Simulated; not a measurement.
# V2F6, r2SCAN: a self-consistent calculation at fixed positions

Program: an electronic-structure code (development build), plane waves with its own PAW datasets. The cell matches entry 1000468 of the Crystallography Open Database, at 1.032 times its volume per atom.

## Input

Lengths are in Å, energies in eV and positions fractional. Keys for the starting density, mixing and convergence are left out.

```yaml
crystal:
  lattice:
    - [2.61111907, 1.50752717, 4.52634056]
    - [-2.61111907, 1.50752717, 4.52634056]
    - [0.0, -3.01506445, 4.52634056]
  atoms:
    - { symbol: V, position: [0.0, 0.0, 0.0], spin: 2.0 }
    - { symbol: V, position: [0.5, 0.5, 0.5], spin: 2.0 }
    - { symbol: F, position: [0.6501, 0.8499, 0.25], spin: 0.0 }
    - { symbol: F, position: [0.25, 0.6501, 0.8499], spin: 0.0 }
    - { symbol: F, position: [0.8499, 0.25, 0.6501], spin: 0.0 }
    - { symbol: F, position: [0.3499, 0.1501, 0.75], spin: 0.0 }
    - { symbol: F, position: [0.75, 0.3499, 0.1501], spin: 0.0 }
    - { symbol: F, position: [0.1501, 0.75, 0.3499], spin: 0.0 }
kpoints:
  mp_grid: { grid: [4, 4, 4], shift: [0.0, 0.0, 0.0] }
magnetization:
  spin_polarized: true
scf:
  occupations: { method: gaussian, width: 0.1446 }
hamiltonian:
  pseudopotentials: { kind: paw }
  xc: r2scan
basis:
  ecutwfc: 500
```

## Result

- Free energy: -10701.4502 eV per cell, -1337.6813 eV per atom (its zero depends on the PAW datasets)
- Energy extrapolated to zero smearing: -10701.4502 eV per cell
- Valence electrons: 68
- k-points at the start of the run: 36 (the crystal's symmetry wasn't imposed)
- Spin: collinear
- Total spin moment of the cell: about 4.0 μB

Electrons near each atom are the smooth valence density's integral over a sphere (radii in Å: V 1.40, F 0.96). The spheres may overlap, only waves up to 11 Å⁻¹ are summed, and the values aren't ionic charges. The spin moments are the program's own, from other spheres that don't overlap.

| Atom | Electrons | Spin moment, μB |
|---|---|---|
| V 1 | 12.67 | 1.57 |
| V 2 | 12.67 | 1.57 |
| F 3 | 6.77 | 0.01 |
| F 4 | 6.77 | 0.01 |
| F 5 | 6.77 | 0.02 |
| F 6 | 6.77 | 0.01 |
| F 7 | 6.77 | 0.01 |
| F 8 | 6.77 | 0.02 |

Long-wave Fourier components of the smooth valence density, as its integral over the cell times exp(-iG·r), in electrons:

| h k l | d, Å | Re | Im |
|---|---|---|---|
| 0 0 1 | 4.291 | -0.04 | 0.00 |
| 1 0 0 | 4.291 | 0.04 | 0.00 |
| 0 1 1 | 3.764 | 26.0 | 0.00 |
| 1 0 1 | 3.764 | 26.0 | 0.00 |
| 1 1 0 | 3.764 | 26.0 | 0.00 |
| 1 1 2 | 2.715 | 8.83 | 0.00 |
| 1 2 1 | 2.715 | 8.81 | 0.00 |
| 2 1 1 | 2.715 | 8.83 | 0.00 |
| 1 0 -1 | 2.611 | 1.54 | 0.00 |
| 0 1 -1 | 2.611 | 1.53 | 0.00 |
| 1 -1 0 | 2.611 | 1.53 | 0.00 |
| 1 2 2 | 2.328 | 0.04 | 0.00 |
| 2 2 1 | 2.328 | -0.04 | 0.00 |
| 2 2 2 | 2.263 | -14.0 | 0.00 |

This state isn't known to be the ground state.
